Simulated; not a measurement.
# CoO2Ca2Cl2, PBE with spin-orbit coupling: a self-consistent calculation at fixed positions

Program: an electronic-structure code (development build), plane waves with its own PAW datasets. The cell is a known structure type with other elements put in, at an estimated volume. It was generated, and needn't be a real material.

## Input

Lengths are in Å, energies in eV and positions fractional. Keys for the starting density, mixing and convergence are left out.

```yaml
crystal:
  lattice:
    - [0.0, 3.846766, 0.0]
    - [3.846766, 0.0, 0.0]
    - [1.923383, 1.923383, -7.450249]
  atoms:
    - { symbol: Co, position: [0.0, 0.0, 0.0], spin: 3, spin_axis: [0.24251, 0.24251, -0.93935] }
    - { symbol: O, position: [0.5, 0.0, 0.0] }
    - { symbol: O, position: [0.0, 0.5, 0.0] }
    - { symbol: Ca, position: [0.3957, 0.3957, 0.2086] }
    - { symbol: Ca, position: [0.6043, 0.6043, 0.7914] }
    - { symbol: Cl, position: [0.1826, 0.1826, 0.6348] }
    - { symbol: Cl, position: [0.8174, 0.8174, 0.3652] }
kpoints:
  mp_grid: { grid: [5, 5, 3], shift: [0.5, 0.5, 0.5] }
magnetization:
  noncollinear: true
  spin_orbit: true
scf:
  occupations: { method: fermi_dirac }
hamiltonian:
  pseudopotentials: { kind: paw_fr }
  xc: pbe
total_charge: 1
basis:
  ecutwfc: 420
```

## Result

- Free energy: -12072.1264 eV per cell, -1724.5895 eV per atom (its zero depends on the PAW datasets)
- Energy extrapolated to zero smearing: -12072.0723 eV per cell
- Valence electrons: 62
- k-points at the start of the run: 24
- Spin: spinor wavefunctions
- Total spin moment of the cell: about (2.1, 2.1, 0.0) μB

Electrons near each atom are the smooth valence density's integral over a sphere (radii in Å: Co 1.39, O 0.95, Ca 1.40, Cl 1.28). The spheres may overlap, only waves up to 11 Å⁻¹ are summed, and the values aren't ionic charges. The spin moments are the program's own, under a smooth weight round each atom that overlaps its neighbours', so an atom can show some of a neighbour's spin and they needn't add up to the total.

| Atom | Electrons | Spin moment (x, y, z), μB |
|---|---|---|
| Co 1 | 16.99 | 1.61, 1.61, 0.00 |
| O 2 | 5.67 | 0.27, 0.28, 0.00 |
| O 3 | 5.67 | 0.28, 0.27, 0.00 |
| Ca 4 | 8.41 | 0.01, 0.01, 0.00 |
| Ca 5 | 8.41 | 0.01, 0.01, 0.00 |
| Cl 6 | 6.17 | 0.06, 0.06, 0.00 |
| Cl 7 | 6.17 | 0.06, 0.06, 0.00 |

Long-wave Fourier components of the smooth valence density, as its integral over the cell times exp(-iG·r), in electrons:

| h k l | d, Å | Re | Im |
|---|---|---|---|
| 0 0 1 | 7.450 | 23.6 | 0.00 |
| 0 0 2 | 3.725 | 11.1 | 0.00 |
| 0 1 0 | 3.725 | 6.87 | 0.00 |
| 0 1 1 | 3.725 | 6.87 | 0.00 |
| 1 0 0 | 3.725 | 6.87 | 0.00 |
| 1 0 1 | 3.725 | 6.87 | 0.00 |
| 0 1 2 | 3.041 | 9.88 | 0.00 |
| 0 1 -1 | 3.041 | 9.88 | 0.00 |
| 1 0 2 | 3.041 | 9.88 | 0.00 |
| 1 0 -1 | 3.041 | 9.88 | 0.00 |
| 1 1 1 | 2.720 | 19.6 | 0.00 |
| 1 -1 0 | 2.720 | 19.6 | 0.00 |
| 1 1 0 | 2.555 | 2.44 | 0.00 |
| 1 1 2 | 2.555 | 2.44 | 0.00 |

This state isn't known to be the ground state.
